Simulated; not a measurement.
# Bi2O2Cl2, r2SCAN: a self-consistent calculation at fixed positions

Program: an electronic-structure code (development build), plane waves with its own PAW datasets. The cell is strained, with displaced atoms. It was generated, and needn't be a real material.

## Input

Lengths are in Å, energies in eV and positions fractional. Keys for the starting density, mixing and convergence are left out.

```yaml
crystal:
  lattice:
    - [3.917185, -0.020888, -0.020714]
    - [-0.020888, 3.830377, -0.021755]
    - [-0.03923, -0.0412, 7.389689]
  atoms:
    - { symbol: Bi, position: [0.993035, 0.516415, 0.169367] }
    - { symbol: Bi, position: [0.534089, 0.976538, 0.852927] }
    - { symbol: O, position: [0.029427, 0.013676, 0.017957] }
    - { symbol: O, position: [0.518035, 0.519392, 0.975262] }
    - { symbol: Cl, position: [0.012899, 0.509495, 0.660761] }
    - { symbol: Cl, position: [0.462334, 0.927908, 0.33966] }
kpoints:
  mp_grid: { grid: [5, 5, 3], shift: [0.5, 0.0, 0.0] }
magnetization:
  spin_polarized: false
scf:
  occupations: { method: fermi_dirac }
  lower_state_search: "off"
hamiltonian:
  pseudopotentials: { kind: paw }
  xc: r2scan
basis:
  ecutwfc: 500
```

## Result

- Free energy: -28128.5175 eV per cell, -4688.0863 eV per atom (its zero depends on the PAW datasets)
- Energy extrapolated to zero smearing: -28128.5175 eV per cell
- Valence electrons: 56
- k-points at the start of the run: 38
- Spin: not polarised

Electrons near each atom are the smooth valence density's integral over a sphere (radii in Å: Bi 1.40, O 0.95, Cl 1.28). The spheres may overlap, only waves up to 11 Å⁻¹ are summed, and the values aren't ionic charges.

| Atom | Electrons |
|---|---|
| Bi 1 | 12.64 |
| Bi 2 | 12.84 |
| O 3 | 5.76 |
| O 4 | 5.82 |
| Cl 5 | 6.24 |
| Cl 6 | 6.25 |

Long-wave Fourier components of the smooth valence density, as its integral over the cell times exp(-iG·r), in electrons:

| h k l | d, Å | Re | Im |
|---|---|---|---|
| 0 0 1 | 7.389 | 18.8 | -0.66 |
| 1 0 0 | 3.917 | 0.28 | 0.66 |
| 0 1 0 | 3.830 | -0.52 | 4.87 |
| 0 0 2 | 3.695 | -1.87 | 1.44 |
| 1 0 -1 | 3.476 | 0.89 | 10.8 |
| 1 0 1 | 3.446 | -2.93 | -7.34 |
| 0 1 -1 | 3.416 | 0.28 | -6.42 |
| 0 1 1 | 3.385 | 2.25 | 6.92 |
| 1 -1 0 | 2.753 | -11.3 | 1.80 |
| 1 1 0 | 2.724 | -11.2 | -2.76 |
| 1 0 -2 | 2.702 | -0.73 | 19.5 |
| 0 1 -2 | 2.674 | 3.54 | -16.3 |
| 1 0 2 | 2.673 | -2.83 | -20.1 |
| 0 1 2 | 2.644 | 0.38 | 13.8 |

This state isn't known to be the ground state.
